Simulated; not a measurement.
# Tm2Cs2Se6H2, a composed functional: a self-consistent calculation at fixed positions

Program: an electronic-structure code (development build), plane waves with its own PAW datasets. The cell is a known structure type with other elements put in, at an estimated volume. It was generated, and needn't be a real material.

## Input

Lengths are in Å, energies in eV and positions fractional. Keys for the starting density, mixing and convergence are left out.

```yaml
crystal:
  lattice:
    - [3.996418, 0.0, 0.0]
    - [1.998209, -7.705082, 0.0]
    - [0.0, 0.0, -10.534417]
  atoms:
    - { symbol: Tm, position: [0.0, 0.0, 0.0] }
    - { symbol: Tm, position: [0.0, 0.0, 0.5] }
    - { symbol: Cs, position: [0.7413, 0.5174, 0.75] }
    - { symbol: Cs, position: [0.2587, 0.4826, 0.25] }
    - { symbol: Se, position: [0.38229, 0.23542, 0.94409] }
    - { symbol: Se, position: [0.61771, 0.76458, 0.44409] }
    - { symbol: Se, position: [0.61771, 0.76458, 0.05591] }
    - { symbol: Se, position: [0.38229, 0.23542, 0.55591] }
    - { symbol: Se, position: [0.05456, 0.89088, 0.75] }
    - { symbol: Se, position: [0.94544, 0.10912, 0.25] }
    - { symbol: H, position: [0.45985, 0.0803, 0.75] }
    - { symbol: H, position: [0.54015, 0.9197, 0.25] }
kpoints:
  mp_grid: { grid: [5, 3, 2], shift: [0.5, 0.5, 0.0] }
magnetization:
  spin_polarized: false
scf:
  occupations: { method: fermi_dirac }
  lower_state_search: "off"
hamiltonian:
  pseudopotentials: { kind: paw }
  xc:
    exchange: { pbe: { weight: 1.0, kappa: 0.611, mu: 0.1201 } }
    correlation: pbesol
basis:
  ecutwfc: 420
```

## Result

- Free energy: -69303.9637 eV per cell, -5775.3303 eV per atom (its zero depends on the PAW datasets)
- Energy extrapolated to zero smearing: -69303.5406 eV per cell
- Valence electrons: 162
- k-points at the start of the run: 16
- Spin: not polarised

Electrons near each atom are the smooth valence density's integral over a sphere (radii in Å: Tm 1.40, Cs 1.40, Se 1.40, H 0.66). The spheres may overlap, only waves up to 11 Å⁻¹ are summed, and the values aren't ionic charges.

| Atom | Electrons |
|---|---|
| Tm 1 | 20.92 |
| Tm 2 | 20.92 |
| Cs 3 | 6.70 |
| Cs 4 | 6.70 |
| Se 5 | 14.91 |
| Se 6 | 14.91 |
| Se 7 | 14.91 |
| Se 8 | 14.91 |
| Se 9 | 14.91 |
| Se 10 | 14.91 |
| H 11 | 0.40 |
| H 12 | 0.40 |

Long-wave Fourier components of the smooth valence density, as its integral over the cell times exp(-iG·r), in electrons:

| h k l | d, Å | Re | Im |
|---|---|---|---|
| 0 1 0 | 7.705 | 58.2 | 0.00 |
| 0 1 1 | 6.219 | 0.91 | 0.00 |
| 0 1 -1 | 6.219 | -0.91 | 0.00 |
| 0 0 2 | 5.267 | 40.5 | 0.00 |
| 0 1 2 | 4.348 | 29.4 | 0.00 |
| 0 1 -2 | 4.348 | 29.4 | 0.00 |
| 1 0 0 | 3.868 | 20.3 | 0.00 |
| 1 1 0 | 3.868 | 20.3 | 0.00 |
| 0 2 0 | 3.853 | 0.62 | 0.00 |
| 1 0 1 | 3.631 | 11.5 | 0.00 |
| 1 0 -1 | 3.631 | -11.5 | 0.00 |
| 1 1 1 | 3.631 | -11.5 | 0.00 |
| 1 1 -1 | 3.631 | 11.5 | 0.00 |
| 0 2 1 | 3.618 | -17.9 | 0.00 |

This state isn't known to be the ground state.
